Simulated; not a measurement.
# Se4Tb4F4, a composed functional: a self-consistent calculation at fixed positions

Program: an electronic-structure code (development build), plane waves with its own PAW datasets. The cell is a known structure type with other elements put in, then strained and with its atoms displaced. It was generated, and needn't be a real material.

## Input

Lengths are in Å, energies in eV and positions fractional. Keys for the starting density, mixing and convergence are left out.

```yaml
crystal:
  lattice:
    - [9.964535, -0.030485, -0.043648]
    - [-0.019419, 6.428522, -0.001372]
    - [-0.017967, -0.000887, 4.100632]
  atoms:
    - { symbol: Se, position: [0.434705, 0.250458, 0.216827] }
    - { symbol: Se, position: [0.57634, 0.773046, 0.787052] }
    - { symbol: Se, position: [0.919518, 0.264794, 0.315925] }
    - { symbol: Se, position: [0.054586, 0.730192, 0.690514] }
    - { symbol: Tb, position: [0.170748, 0.997272, 0.255794] }
    - { symbol: Tb, position: [0.828362, 0.999531, 0.808033] }
    - { symbol: Tb, position: [0.648057, 0.475022, 0.263485] }
    - { symbol: Tb, position: [0.335103, 0.539335, 0.785258] }
    - { symbol: F, position: [0.448317, 0.11419, 0.727793] }
    - { symbol: F, position: [0.521958, 0.928141, 0.252169] }
    - { symbol: F, position: [0.964131, 0.442405, 0.713767] }
    - { symbol: F, position: [0.025734, 0.56985, 0.267633] }
kpoints:
  mp_grid: { grid: [2, 3, 5], shift: [0.5, 0.0, 0.5] }
magnetization:
  spin_polarized: false
scf:
  occupations: { method: fermi_dirac }
  lower_state_search: "off"
hamiltonian:
  pseudopotentials: { kind: paw }
  xc: { exchange: { rpbe: 0.81, b88: 0.19 }, correlation: lda }
basis:
  ecutwfc: 420
```

## Result

- Free energy: -65451.9763 eV per cell, -5454.3314 eV per atom (its zero depends on the PAW datasets)
- Energy extrapolated to zero smearing: -65451.3516 eV per cell
- Valence electrons: 168
- k-points at the start of the run: 15
- Spin: not polarised

Electrons near each atom are the smooth valence density's integral over a sphere (radii in Å: Se 1.40, Tb 1.40, F 0.96). The spheres may overlap, only waves up to 11 Å⁻¹ are summed, and the values aren't ionic charges.

| Atom | Electrons |
|---|---|
| Se 1 | 15.21 |
| Se 2 | 15.15 |
| Se 3 | 15.22 |
| Se 4 | 15.26 |
| Tb 5 | 16.88 |
| Tb 6 | 16.89 |
| Tb 7 | 16.96 |
| Tb 8 | 16.91 |
| F 9 | 6.70 |
| F 10 | 6.70 |
| F 11 | 6.74 |
| F 12 | 6.74 |

Long-wave Fourier components of the smooth valence density, as its integral over the cell times exp(-iG·r), in electrons:

| h k l | d, Å | Re | Im |
|---|---|---|---|
| 1 0 0 | 9.964 | -2.53 | 1.47 |
| 0 1 0 | 6.428 | -1.60 | 0.65 |
| 1 -1 0 | 5.417 | 1.39 | -2.32 |
| 1 1 0 | 5.387 | 9.62 | 3.25 |
| 2 0 0 | 4.982 | 30.3 | 3.30 |
| 0 0 1 | 4.101 | -0.75 | -1.31 |
| 2 -1 0 | 3.950 | -45.7 | -0.02 |
| 2 1 0 | 3.926 | 31.6 | 0.59 |
| 1 0 -1 | 3.804 | -11.9 | -1.62 |
| 1 0 1 | 3.780 | -14.7 | 2.96 |
| 0 1 -1 | 3.458 | 43.9 | 2.13 |
| 0 1 1 | 3.456 | -34.6 | 2.38 |
| 3 0 0 | 3.321 | 1.42 | 4.35 |
| 1 -1 -1 | 3.276 | 51.6 | 9.12 |

This state isn't known to be the ground state.
